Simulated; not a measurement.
# SrGe2Au2, r2SCAN: a self-consistent calculation at fixed positions

Program: an electronic-structure code (development build), plane waves with its own PAW datasets. The cell is strained, with displaced atoms. It was generated, and needn't be a real material.

## Input

Lengths are in Å, energies in eV and positions fractional. Keys for the starting density, mixing and convergence are left out.

```yaml
crystal:
  lattice:
    - [-0.046632, 4.622468, 0.066768]
    - [4.469573, -0.046632, -0.061025]
    - [2.281494, 2.211305, -5.090513]
  atoms:
    - { symbol: Sr, position: [0.017365, 0.022596, 5.0e-05] }
    - { symbol: Ge, position: [0.356317, 0.40197, 0.18944] }
    - { symbol: Ge, position: [0.670503, 0.566039, 0.772525] }
    - { symbol: Au, position: [0.745122, 0.236348, 0.501833] }
    - { symbol: Au, position: [0.207765, 0.791975, 0.496401] }
kpoints:
  mp_grid: { grid: [4, 5, 4], shift: [0.5, 0.5, 0.0] }
magnetization:
  spin_polarized: false
scf:
  occupations: { method: gaussian, width: 0.2416 }
  lower_state_search: "off"
hamiltonian:
  pseudopotentials: { kind: paw }
  xc: r2scan
basis:
  ecutwfc: 500
```

## Result

- Free energy: -38489.4235 eV per cell, -7697.8847 eV per atom (its zero depends on the PAW datasets)
- Energy extrapolated to zero smearing: -38489.4004 eV per cell
- Valence electrons: 76
- k-points at the start of the run: 40
- Spin: not polarised

Electrons near each atom are the smooth valence density's integral over a sphere (radii in Å: Sr 1.40, Ge 1.40, Au 1.40). The spheres may overlap, only waves up to 11 Å⁻¹ are summed, and the values aren't ionic charges.

| Atom | Electrons |
|---|---|
| Sr 1 | 8.06 |
| Ge 2 | 13.18 |
| Ge 3 | 13.34 |
| Au 4 | 17.92 |
| Au 5 | 17.97 |

Long-wave Fourier components of the smooth valence density, as the integral over the cell of the density times exp(-iG·r), in electrons:

| h k l | d, Å | Re | Im |
|---|---|---|---|
| 0 0 1 | 5.090 | -18.4 | 0.56 |
| 1 0 0 | 4.254 | -2.73 | 0.84 |
| 1 0 1 | 4.162 | -19.0 | -2.06 |
| 0 1 1 | 4.132 | -13.8 | -3.93 |
| 0 1 0 | 4.051 | -8.27 | -3.30 |
| 1 -1 0 | 3.244 | -0.64 | -8.82 |
| 1 1 1 | 3.180 | -0.43 | -0.17 |
| 1 -1 -1 | 2.787 | 21.0 | 6.17 |
| 1 0 -1 | 2.774 | 13.9 | -3.22 |
| 0 1 2 | 2.738 | 15.8 | 2.25 |
| 1 1 0 | 2.698 | 26.3 | 0.29 |
| 1 0 2 | 2.698 | 8.16 | 0.25 |
| 1 1 2 | 2.696 | 32.7 | 2.50 |
| 1 -1 1 | 2.688 | 35.6 | 4.17 |

This state isn't known to be the ground state.
